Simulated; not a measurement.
# Li2Au4O8, a composed functional: a self-consistent calculation at fixed positions

Program: an electronic-structure code (development build), plane waves with its own PAW datasets. The cell is a known structure type with other elements put in, at an estimated volume. It was generated, and needn't be a real material.

## Input

Lengths are in Å, energies in eV and positions fractional. Keys for the starting density, mixing and convergence are left out.

```yaml
crystal:
  lattice:
    - [0.0, 5.603515, 0.0]
    - [5.603515, 0.0, 0.0]
    - [2.801757, 2.801757, -4.700015]
  atoms:
    - { symbol: Li, position: [0.375, 0.125, 0.75] }
    - { symbol: Li, position: [0.625, 0.875, 0.25] }
    - { symbol: Au, position: [0.5, 0.5, 0.0] }
    - { symbol: Au, position: [0.0, 0.5, 0.5] }
    - { symbol: Au, position: [0.0, 0.5, 0.0] }
    - { symbol: Au, position: [0.0, 0.0, 0.5] }
    - { symbol: O, position: [0.3714, 0.4786, 0.35] }
    - { symbol: O, position: [0.9786, 0.2786, 0.85] }
    - { symbol: O, position: [0.7786, 0.1714, 0.35] }
    - { symbol: O, position: [0.6714, 0.8714, 0.85] }
    - { symbol: O, position: [0.6286, 0.5214, 0.65] }
    - { symbol: O, position: [0.0214, 0.7214, 0.15] }
    - { symbol: O, position: [0.2214, 0.8286, 0.65] }
    - { symbol: O, position: [0.3286, 0.1286, 0.15] }
kpoints:
  mp_grid: { grid: [4, 4, 4], shift: [0.0, 0.0, 0.5] }
magnetization:
  spin_polarized: false
scf:
  occupations: { method: fermi_dirac, width: 0.0977 }
  lower_state_search: "off"
hamiltonian:
  pseudopotentials: { kind: paw }
  xc: { exchange: { b88: 0.51, pbe: 0.49 }, correlation: pbe }
basis:
  ecutwfc: 420
```

## Result

- Free energy: -57617.8367 eV per cell, -4115.5598 eV per atom (its zero depends on the PAW datasets)
- Energy extrapolated to zero smearing: -57617.7036 eV per cell
- Valence electrons: 130
- k-points at the start of the run: 12
- Spin: not polarised

Electrons near each atom are the smooth valence density's integral over a sphere (radii in Å: Li 1.40, Au 1.40, O 0.95). The spheres may overlap, only waves up to 11 Å⁻¹ are summed, and the values aren't ionic charges.

| Atom | Electrons |
|---|---|
| Li 1 | 2.72 |
| Li 2 | 2.72 |
| Au 3 | 19.02 |
| Au 4 | 19.02 |
| Au 5 | 19.02 |
| Au 6 | 19.02 |
| O 7 | 5.79 |
| O 8 | 5.79 |
| O 9 | 5.79 |
| O 10 | 5.79 |
| O 11 | 5.79 |
| O 12 | 5.79 |
| O 13 | 5.79 |
| O 14 | 5.79 |

Long-wave Fourier components of the smooth valence density, as its integral over the cell times exp(-iG·r), in electrons:

| h k l | d, Å | Re | Im |
|---|---|---|---|
| 0 1 1 | 4.813 | -27.3 | 0.00 |
| 1 0 1 | 4.813 | -27.3 | 0.00 |
| 0 1 0 | 4.813 | -27.3 | 0.00 |
| 1 0 0 | 4.813 | 27.3 | 0.00 |
| 1 1 2 | 3.029 | -1.01 | 0.00 |
| 1 -1 1 | 3.029 | -1.01 | 0.00 |
| 1 -1 -1 | 3.029 | 1.01 | 0.00 |
| 1 1 0 | 3.029 | 1.01 | 0.00 |
| 0 2 1 | 2.802 | -16.1 | 0.00 |
| 2 0 1 | 2.802 | 16.1 | 0.00 |
| 0 1 2 | 2.735 | -13.6 | 0.00 |
| 1 0 2 | 2.735 | 13.6 | 0.00 |
| 0 1 -1 | 2.735 | -13.6 | 0.00 |
| 1 0 -1 | 2.735 | -13.6 | 0.00 |

This state isn't known to be the ground state.
